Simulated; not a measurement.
# Ho2Te6, PBE: a self-consistent calculation at fixed positions

Program: an electronic-structure code (development build), plane waves with its own PAW datasets. The cell matches entry 4110939 of the Crystallography Open Database, at 0.969 times its volume per atom.

## Input

Lengths are in Å, energies in eV and positions fractional. Keys for the starting density, mixing and convergence are left out.

```yaml
crystal:
  lattice:
    - [2.12095711, 12.52127727, 0.0]
    - [2.12095711, -12.52127727, 0.0]
    - [0.0, 0.0, -4.24399252]
  atoms:
    - { symbol: Ho, position: [0.17008, 0.82992, 0.75], spin: 4.0 }
    - { symbol: Ho, position: [0.82992, 0.17008, 0.25], spin: -4.0 }
    - { symbol: Te, position: [0.29455, 0.70545, 0.75], spin: 0.0 }
    - { symbol: Te, position: [0.70545, 0.29455, 0.25], spin: 0.0 }
    - { symbol: Te, position: [0.42818, 0.57182, 0.25], spin: 0.0 }
    - { symbol: Te, position: [0.57182, 0.42818, 0.75], spin: 0.0 }
    - { symbol: Te, position: [0.07172, 0.92828, 0.25], spin: 0.0 }
    - { symbol: Te, position: [0.92828, 0.07172, 0.75], spin: 0.0 }
kpoints:
  mp_grid: { grid: [4, 4, 4], shift: [0.0, 0.0, 0.0] }
magnetization:
  spin_polarized: true
scf:
  occupations: { method: methfessel_paxton, width: 0.1102 }
hamiltonian:
  pseudopotentials: { kind: paw }
  xc: pbe
basis:
  ecutwfc: 420
```

## Result

- Free energy: -64525.0541 eV per cell, -8065.6318 eV per atom (its zero depends on the PAW datasets)
- Energy extrapolated to zero smearing: -64525.0594 eV per cell
- Valence electrons: 138
- k-points at the start of the run: 36 (the crystal's symmetry wasn't imposed)
- Spin: collinear
- Total spin moment of the cell: about 0.0 μB

Electrons near each atom are the smooth valence density's integral over a sphere (radii in Å: Ho 1.40, Te 1.40). The spheres may overlap, only waves up to 11 Å⁻¹ are summed, and the values aren't ionic charges. The spin moments are the program's own, from other spheres that don't overlap.

| Atom | Electrons | Spin moment, μB |
|---|---|---|
| Ho 1 | 18.83 | 3.71 |
| Ho 2 | 18.83 | -3.71 |
| Te 3 | 14.22 | -0.02 |
| Te 4 | 14.22 | 0.01 |
| Te 5 | 14.09 | -0.01 |
| Te 6 | 14.09 | 0.01 |
| Te 7 | 14.09 | 0.01 |
| Te 8 | 14.09 | -0.01 |

Long-wave Fourier components of the smooth valence density, as its integral over the cell times exp(-iG·r), in electrons:

| h k l | d, Å | Re | Im |
|---|---|---|---|
| 1 -1 0 | 12.521 | -9.73 | 0.00 |
| 2 -2 0 | 6.261 | -16.3 | 0.00 |
| 0 1 0 | 4.182 | 8.96 | 0.00 |
| 1 0 0 | 4.182 | 8.96 | 0.00 |
| 3 -3 0 | 4.174 | -7.90 | 0.00 |
| 1 -1 1 | 4.019 | 14.4 | 0.00 |
| 1 -1 -1 | 4.019 | -14.4 | 0.00 |
| 1 -2 0 | 3.782 | -14.0 | 0.00 |
| 2 -1 0 | 3.782 | -14.0 | 0.00 |
| 2 -2 1 | 3.513 | -7.63 | 0.00 |
| 2 -2 -1 | 3.513 | 7.63 | 0.00 |
| 3 -2 0 | 3.237 | -3.10 | 0.00 |
| 2 -3 0 | 3.237 | -3.10 | 0.00 |
| 4 -4 0 | 3.130 | -64.1 | 0.00 |

This state isn't known to be the ground state. An open f shell has many self-consistent states, and a run often ends in a higher one.
